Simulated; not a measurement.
# Co2Cl4, a composed functional: a self-consistent calculation at fixed positions

Program: an electronic-structure code (development build), plane waves with its own PAW datasets. The cell is a known structure type with other elements put in, at an estimated volume. It was generated, and needn't be a real material.

## Input

Lengths are in Å, energies in eV and positions fractional. Keys for the starting density, mixing and convergence are left out.

```yaml
crystal:
  lattice:
    - [3.61300257, 0.0, 0.0]
    - [0.0, 3.61300257, 0.0]
    - [0.0, 0.0, 10.41911709]
  atoms:
    - { symbol: Co, position: [0.0, 0.0, 0.0], spin: 3.0 }
    - { symbol: Co, position: [0.5, 0.5, 0.5], spin: -3.0 }
    - { symbol: Cl, position: [0.0, 0.5, 0.125], spin: 0.0 }
    - { symbol: Cl, position: [0.0, 0.5, 0.625], spin: 0.0 }
    - { symbol: Cl, position: [0.5, 0.0, 0.375], spin: 0.0 }
    - { symbol: Cl, position: [0.5, 0.0, 0.875], spin: 0.0 }
kpoints:
  mp_grid: { grid: [3, 3, 1], shift: [0, 0, 0] }
magnetization:
  spin_polarized: true
scf:
  occupations: { method: methfessel_paxton, width: 0.0495 }
hamiltonian:
  pseudopotentials: { kind: paw }
  xc:
    exchange: pbe
    correlation: pbe
    exx: { coeff: 0.355, omega: 0.133 }
basis:
  ecutwfc: 420
```

## Result

The hybrid ran on the mesh above. Its free energy and density were then corrected to a 5×5×2 mesh, by adding the change that a PBE run showed between the two meshes.

- Free energy: -14577.3391 eV per cell, -2429.5565 eV per atom (its zero depends on the PAW datasets)
- Valence electrons: 62
- k-points at the start of the run: 3
- Spin: collinear
- Total spin moment of the cell: about 0.0 μB

Electrons near each atom are the smooth valence density's integral over a sphere (radii in Å: Co 1.39, Cl 1.28). The spheres may overlap, only waves up to 11 Å⁻¹ are summed, and the values aren't ionic charges. The spin moments are the program's own, from other spheres that don't overlap.

| Atom | Electrons | Spin moment, μB |
|---|---|---|
| Co 1 | 16.49 | 2.62 |
| Co 2 | 16.49 | -2.62 |
| Cl 3 | 6.36 | 0.08 |
| Cl 4 | 6.36 | -0.08 |
| Cl 5 | 6.36 | -0.08 |
| Cl 6 | 6.36 | 0.08 |

Long-wave Fourier components of the smooth valence density, as the integral over the cell of the density times exp(-iG·r), in electrons:

| h k l | d, Å | Re | Im |
|---|---|---|---|
| 0 0 2 | 5.210 | 29.9 | 0.00 |
| 0 1 1 | 3.414 | 26.2 | 0.00 |
| 0 1 -1 | 3.414 | 26.2 | 0.00 |
| 1 0 1 | 3.414 | 26.2 | 0.00 |
| 1 0 -1 | 3.414 | 26.2 | 0.00 |
| 0 1 2 | 2.969 | 0.00 | 14.0 |
| 0 1 -2 | 2.969 | 0.00 | -14.0 |
| 1 0 2 | 2.969 | 0.00 | -14.0 |
| 1 0 -2 | 2.969 | 0.00 | 14.0 |
| 0 0 4 | 2.605 | 12.0 | 0.00 |
| 1 1 0 | 2.555 | 12.2 | 0.00 |
| 1 -1 0 | 2.555 | 12.2 | 0.00 |
| 0 1 3 | 2.504 | 22.6 | 0.00 |
| 0 1 -3 | 2.504 | 22.6 | 0.00 |

This state isn't known to be the ground state. The atoms' spin moments are those before the correction to the finer mesh.
